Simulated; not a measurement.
# Sn4Sb4, r2SCAN: a self-consistent calculation at fixed positions

Program: an electronic-structure code (development build), plane waves with its own PAW datasets. The cell is strained, with displaced atoms. It was generated, and needn't be a real material.

## Input

Lengths are in Å, energies in eV and positions fractional. Keys for the starting density, mixing and convergence are left out.

```yaml
crystal:
  lattice:
    - [-3.014991, 3.04223, 6.04855]
    - [3.008667, -2.914041, 5.981294]
    - [3.06973, 3.036037, 0.030466]
  atoms:
    - { symbol: Sn, position: [0.996281, 0.004408, 0.008805] }
    - { symbol: Sn, position: [0.996572, 0.488424, 0.499823] }
    - { symbol: Sn, position: [0.503746, 0.996454, 0.489685] }
    - { symbol: Sn, position: [0.497536, 0.502525, 0.001038] }
    - { symbol: Sb, position: [0.248786, 0.25124, 0.994286] }
    - { symbol: Sb, position: [0.250981, 0.749146, 0.513262] }
    - { symbol: Sb, position: [0.762455, 0.242703, 0.483675] }
    - { symbol: Sb, position: [0.756875, 0.744689, 0.009244] }
kpoints:
  mp_grid: { grid: [3, 3, 4], shift: [0.5, 0.5, 0.0] }
magnetization:
  spin_polarized: false
scf:
  occupations: { method: gaussian, width: 0.2006 }
  lower_state_search: "off"
hamiltonian:
  pseudopotentials: { kind: paw }
  xc: r2scan
basis:
  ecutwfc: 500
```

## Result

- Free energy: -50150.6294 eV per cell, -6268.8287 eV per atom (its zero depends on the PAW datasets)
- Energy extrapolated to zero smearing: -50150.5928 eV per cell
- Valence electrons: 116
- k-points at the start of the run: 19
- Spin: not polarised

Electrons near each atom are the smooth valence density's integral over a sphere (radii in Å: Sn 1.40, Sb 1.40). The spheres may overlap, only waves up to 11 Å⁻¹ are summed, and the values aren't ionic charges.

| Atom | Electrons |
|---|---|
| Sn 1 | 12.21 |
| Sn 2 | 12.21 |
| Sn 3 | 12.17 |
| Sn 4 | 12.18 |
| Sb 5 | 13.14 |
| Sb 6 | 13.13 |
| Sb 7 | 13.17 |
| Sb 8 | 13.14 |

Long-wave Fourier components of the smooth valence density, as the integral over the cell of the density times exp(-iG·r), in electrons:

| h k l | d, Å | Re | Im |
|---|---|---|---|
| 1 0 0 | 6.978 | 1.63 | 0.59 |
| 0 1 0 | 6.874 | 0.02 | -0.75 |
| 1 1 0 | 6.014 | 0.05 | -1.45 |
| 0 0 1 | 4.317 | 0.08 | -1.79 |
| 1 -1 0 | 4.235 | 0.06 | 2.67 |
| 0 1 1 | 3.685 | -1.79 | -0.77 |
| 1 0 -1 | 3.673 | -3.14 | -0.35 |
| 1 0 1 | 3.670 | 2.64 | -0.29 |
| 2 1 0 | 3.646 | 0.50 | -1.32 |
| 0 1 -1 | 3.627 | 0.10 | 1.40 |
| 1 2 0 | 3.602 | 0.29 | 1.20 |
| 1 1 1 | 3.531 | -3.30 | 1.32 |
| 2 0 0 | 3.489 | -3.16 | 3.06 |
| 1 1 -1 | 3.483 | -3.20 | 1.17 |

This state isn't known to be the ground state.
